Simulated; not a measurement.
# Pb3Cl, r2SCAN: a self-consistent calculation at fixed positions

Program: an electronic-structure code (development build), plane waves with its own PAW datasets. The cell is a known structure type with other elements put in, at an estimated volume. It was generated, and needn't be a real material.

## Input

Lengths are in Å, energies in eV and positions fractional. Keys for the starting density, mixing and convergence are left out.

```yaml
crystal:
  lattice:
    - [4.947276, 0.0, 0.0]
    - [0.0, 4.947276, 0.0]
    - [0.0, 0.0, 5.017167]
  atoms:
    - { symbol: Pb, position: [0.5, 0.5, 0.0] }
    - { symbol: Pb, position: [0.0, 0.5, 0.5] }
    - { symbol: Pb, position: [0.5, 0.0, 0.5] }
    - { symbol: Cl, position: [0.0, 0.0, 0.0] }
kpoints:
  mp_grid: { grid: [4, 4, 4], shift: [0.5, 0.5, 0.5] }
magnetization:
  spin_polarized: false
scf:
  occupations: { method: fermi_dirac }
  lower_state_search: "off"
hamiltonian:
  pseudopotentials: { kind: paw }
  xc: r2scan
basis:
  ecutwfc: 500
```

## Result

- Free energy: -36846.6289 eV per cell, -9211.6572 eV per atom (its zero depends on the PAW datasets)
- Energy extrapolated to zero smearing: -36846.5720 eV per cell
- Valence electrons: 49
- k-points at the start of the run: 6
- Spin: not polarised

Electrons near each atom are the smooth valence density's integral over a sphere (radii in Å: Pb 1.40, Cl 1.28). The spheres may overlap, only waves up to 11 Å⁻¹ are summed, and the values aren't ionic charges.

| Atom | Electrons |
|---|---|
| Pb 1 | 11.89 |
| Pb 2 | 11.90 |
| Pb 3 | 11.90 |
| Cl 4 | 6.17 |

Long-wave Fourier components of the smooth valence density, as its integral over the cell times exp(-iG·r), in electrons:

| h k l | d, Å | Re | Im |
|---|---|---|---|
| 0 0 1 | 5.017 | -5.32 | 0.00 |
| 0 1 0 | 4.947 | -5.27 | 0.00 |
| 1 0 0 | 4.947 | -5.27 | 0.00 |
| 0 1 1 | 3.523 | -4.23 | 0.00 |
| 0 1 -1 | 3.523 | -4.23 | 0.00 |
| 1 0 1 | 3.523 | -4.23 | 0.00 |
| 1 0 -1 | 3.523 | -4.23 | 0.00 |
| 1 1 0 | 3.498 | -4.21 | 0.00 |
| 1 -1 0 | 3.498 | -4.21 | 0.00 |
| 1 1 1 | 2.870 | 24.7 | 0.00 |
| 1 1 -1 | 2.870 | 24.7 | 0.00 |
| 1 -1 1 | 2.870 | 24.7 | 0.00 |
| 1 -1 -1 | 2.870 | 24.7 | 0.00 |
| 0 0 2 | 2.509 | 20.7 | 0.00 |

This state isn't known to be the ground state.
